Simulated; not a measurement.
# La2Br6, a composed functional: a self-consistent calculation at fixed positions

Program: an electronic-structure code (development build), plane waves with its own PAW datasets. The cell is a known structure type with other elements put in, at an estimated volume. It was generated, and needn't be a real material.

## Input

Lengths are in Å, energies in eV and positions fractional. Keys for the starting density, mixing and convergence are left out.

```yaml
crystal:
  lattice:
    - [3.919643, 6.789019, 0.0]
    - [-3.919643, 6.789019, 0.0]
    - [0.0, 0.0, 4.448884]
  atoms:
    - { symbol: La, position: [0.3333, 0.3334, 0.25] }
    - { symbol: La, position: [0.6666, 0.6667, 0.75] }
    - { symbol: Br, position: [0.3882, 0.9136, 0.25] }
    - { symbol: Br, position: [0.0864, 0.3018, 0.75] }
    - { symbol: Br, position: [0.6982, 0.3882, 0.25] }
    - { symbol: Br, position: [0.6118, 0.0864, 0.75] }
    - { symbol: Br, position: [0.9136, 0.6982, 0.25] }
    - { symbol: Br, position: [0.3018, 0.6118, 0.75] }
kpoints:
  mp_grid: { grid: [3, 3, 4], shift: [0.0, 0.0, 0.0] }
magnetization:
  spin_polarized: false
scf:
  occupations: { method: fermi_dirac, width: 0.0133 }
  lower_state_search: "off"
hamiltonian:
  pseudopotentials: { kind: paw }
  xc: { exchange: { slater: 0.85, pbe: 0.15 }, correlation: pbe }
basis:
  ecutwfc: 420
```

## Result

- Free energy: -28151.9057 eV per cell, -3518.9882 eV per atom (its zero depends on the PAW datasets)
- Energy extrapolated to zero smearing: -28151.9057 eV per cell
- Valence electrons: 64
- k-points at the start of the run: 15
- Spin: not polarised

Electrons near each atom are the smooth valence density's integral over a sphere (radii in Å: La 1.40, Br 1.40). The spheres may overlap, only waves up to 11 Å⁻¹ are summed, and the values aren't ionic charges.

| Atom | Electrons |
|---|---|
| La 1 | 8.12 |
| La 2 | 8.12 |
| Br 3 | 6.08 |
| Br 4 | 6.08 |
| Br 5 | 6.08 |
| Br 6 | 6.08 |
| Br 7 | 6.08 |
| Br 8 | 6.08 |

Long-wave Fourier components of the smooth valence density, as its integral over the cell times exp(-iG·r), in electrons:

| h k l | d, Å | Re | Im |
|---|---|---|---|
| 0 1 0 | 6.789 | -11.2 | 0.00 |
| 1 0 0 | 6.789 | -11.2 | 0.00 |
| 1 1 0 | 6.789 | -11.2 | 0.00 |
| 1 -1 0 | 3.920 | 2.03 | 0.01 |
| 1 2 0 | 3.920 | 2.03 | 0.00 |
| 2 1 0 | 3.920 | 2.03 | 0.00 |
| 0 1 1 | 3.721 | -2.81 | 0.00 |
| 0 1 -1 | 3.721 | 2.81 | 0.00 |
| 1 0 1 | 3.721 | -2.81 | 0.00 |
| 1 0 -1 | 3.721 | 2.81 | 0.00 |
| 1 1 1 | 3.721 | 2.81 | 0.00 |
| 1 1 -1 | 3.721 | -2.81 | 0.00 |
| 0 2 0 | 3.394 | -5.76 | 0.00 |
| 2 0 0 | 3.394 | -5.76 | 0.00 |

This state isn't known to be the ground state.
